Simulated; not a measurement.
# O3NiNd, a composed functional: a self-consistent calculation at fixed positions

Program: an electronic-structure code (development build), plane waves with its own PAW datasets. The cell is a known structure type with other elements put in, at an estimated volume. It was generated, and needn't be a real material.

## Input

Lengths are in Å, energies in eV and positions fractional. Keys for the starting density, mixing and convergence are left out.

```yaml
crystal:
  lattice:
    - [3.793526, 0.0, 0.0]
    - [0.0, 3.793526, 0.0]
    - [0.0, 0.0, 3.793526]
  atoms:
    - { symbol: O, position: [0.5, 0.5, 0.0] }
    - { symbol: O, position: [0.0, 0.5, 0.5] }
    - { symbol: O, position: [0.5, 0.0, 0.5] }
    - { symbol: Ni, position: [0.5, 0.5, 0.5] }
    - { symbol: Nd, position: [0.0, 0.0, 0.0] }
kpoints:
  mp_grid: { grid: [5, 5, 5], shift: [0.0, 0.0, 0.0] }
magnetization:
  spin_polarized: false
scf:
  occupations: { method: fermi_dirac }
  lower_state_search: standard
hamiltonian:
  pseudopotentials: { kind: paw }
  xc: { exchange: r2scan, correlation: pbesol }
basis:
  ecutwfc: 500
```

## Result

- Free energy: -14916.6359 eV per cell, -2983.3272 eV per atom (its zero depends on the PAW datasets)
- Energy extrapolated to zero smearing: -14916.4321 eV per cell
- Valence electrons: 50
- k-points at the start of the run: 63 (the crystal's symmetry wasn't imposed)
- Spin: not polarised

Electrons near each atom are the smooth valence density's integral over a sphere (radii in Å: O 0.95, Ni 1.38, Nd 1.40). The spheres may overlap, only waves up to 11 Å⁻¹ are summed, and the values aren't ionic charges.

| Atom | Electrons |
|---|---|
| O 1 | 5.74 |
| O 2 | 5.74 |
| O 3 | 5.74 |
| Ni 4 | 18.90 |
| Nd 5 | 11.33 |

Long-wave Fourier components of the smooth valence density, as the integral over the cell of the density times exp(-iG·r), in electrons:

| h k l | d, Å | Re | Im |
|---|---|---|---|
| 0 0 1 | 3.793 | -11.5 | 0.00 |
| 0 1 0 | 3.793 | -11.5 | 0.00 |
| 1 0 0 | 3.793 | -11.5 | 0.00 |
| 0 1 1 | 2.682 | 14.1 | 0.00 |
| 0 1 -1 | 2.682 | 14.1 | 0.00 |
| 1 0 1 | 2.682 | 14.1 | 0.00 |
| 1 0 -1 | 2.682 | 14.1 | 0.00 |
| 1 1 0 | 2.682 | 14.1 | 0.00 |
| 1 -1 0 | 2.682 | 14.1 | 0.00 |
| 1 1 1 | 2.190 | 2.95 | 0.00 |
| 1 1 -1 | 2.190 | 2.95 | 0.00 |
| 1 -1 1 | 2.190 | 2.95 | 0.00 |
| 1 -1 -1 | 2.190 | 2.95 | 0.00 |
| 0 0 2 | 1.897 | 21.1 | 0.00 |

This state isn't known to be the ground state. Spin polarisation was switched off, and a magnetic state may lie much lower.
